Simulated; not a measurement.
# Cu4Sc4O8, PBE +U: a self-consistent calculation at fixed positions

Program: an electronic-structure code (development build), plane waves with its own PAW datasets. The cell matches entry 4000161 of the Crystallography Open Database, at 0.981 times its volume per atom.

## Input

Lengths are in Å, energies in eV and positions fractional. Keys for the starting density, mixing and convergence are left out.

```yaml
crystal:
  lattice:
    - [1.59840436, 2.76851406, 0.0]
    - [-1.59840436, 2.76851406, 11.33236053]
    - [3.19680873, 0.0, 11.33236053]
  atoms:
    - { symbol: Cu, position: [0.375, 0.2917, 0.9583] }
    - { symbol: Cu, position: [0.875, 0.7917, 0.4583] }
    - { symbol: Cu, position: [0.12495, 0.20835, 0.54165] }
    - { symbol: Cu, position: [0.62495, 0.70835, 0.04165] }
    - { symbol: Sc, position: [0.0, 0.0, 0.0] }
    - { symbol: Sc, position: [0.5, 0.5, 0.5] }
    - { symbol: Sc, position: [0.25, 0.75, 0.75] }
    - { symbol: Sc, position: [0.75, 0.25, 0.25] }
    - { symbol: O, position: [0.45525, 0.21145, 0.87805] }
    - { symbol: O, position: [0.95525, 0.71145, 0.37805] }
    - { symbol: O, position: [0.2052, 0.1281, 0.4614] }
    - { symbol: O, position: [0.7052, 0.6281, 0.9614] }
    - { symbol: O, position: [0.29475, 0.37195, 0.03855] }
    - { symbol: O, position: [0.79475, 0.87195, 0.53855] }
    - { symbol: O, position: [0.0448, 0.2886, 0.6219] }
    - { symbol: O, position: [0.5448, 0.7886, 0.1219] }
kpoints:
  mp_grid: { grid: [6, 4, 4], shift: [0.0, 0.5, 0.5] }
magnetization:
  spin_polarized: false
scf:
  occupations: { method: fermi_dirac }
hamiltonian:
  pseudopotentials: { kind: paw }
  xc: pbe
  hubbard:
    projectors: all-electron-ortho-atomic
    sites: [{ species: Cu, l: d, u_eff: 4.22 }]
basis:
  ecutwfc: 420
```

## Result

- Free energy: -39599.0968 eV per cell, -2474.9435 eV per atom (its zero depends on the PAW datasets)
- Energy extrapolated to zero smearing: -39599.0968 eV per cell
- Valence electrons: 168
- k-points at the start of the run: 48
- Spin: not polarised

Electrons near each atom are the smooth valence density's integral over a sphere (radii in Å: Cu 1.40, Sc 1.40, O 0.95). The spheres may overlap, only waves up to 11 Å⁻¹ are summed, and the values aren't ionic charges.

| Atom | Electrons |
|---|---|
| Cu 1 | 19.10 |
| Cu 2 | 19.10 |
| Cu 3 | 19.10 |
| Cu 4 | 19.10 |
| Sc 5 | 10.05 |
| Sc 6 | 10.05 |
| Sc 7 | 10.05 |
| Sc 8 | 10.05 |
| O 9 | 5.79 |
| O 10 | 5.79 |
| O 11 | 5.79 |
| O 12 | 5.79 |
| O 13 | 5.79 |
| O 14 | 5.79 |
| O 15 | 5.79 |
| O 16 | 5.79 |

Eigenvalues of the Hubbard occupation matrices (for one spin):

- Cu 1 3d: 0.88 0.99 0.99 1.00 1.00
- Cu 2 3d: 0.88 0.99 0.99 1.00 1.00
- Cu 3 3d: 0.88 0.99 0.99 1.00 1.00
- Cu 4 3d: 0.88 0.99 0.99 1.00 1.00

Long-wave Fourier components of the smooth valence density, as its integral over the cell times exp(-iG·r), in electrons:

| h k l | d, Å | Re | Im |
|---|---|---|---|
| 0 2 2 | 5.666 | -14.3 | 0.00 |
| 0 4 4 | 2.833 | 59.4 | 0.00 |
| 0 1 -1 | 2.768 | -21.7 | 0.01 |
| 1 0 1 | 2.768 | -21.7 | -0.01 |
| 1 1 0 | 2.768 | -21.7 | 0.00 |
| 0 0 2 | 2.689 | 63.2 | 0.02 |
| 0 2 0 | 2.689 | -63.2 | 0.02 |
| 1 1 2 | 2.689 | -63.2 | -0.02 |
| 1 -1 0 | 2.689 | 63.2 | 0.02 |
| 1 0 -1 | 2.689 | -63.2 | 0.00 |
| 1 2 1 | 2.689 | 63.2 | 0.00 |
| 0 1 3 | 2.487 | 40.9 | 0.01 |
| 0 3 1 | 2.487 | 40.9 | -0.01 |
| 1 2 3 | 2.487 | 40.9 | 0.01 |

This state isn't known to be the ground state.
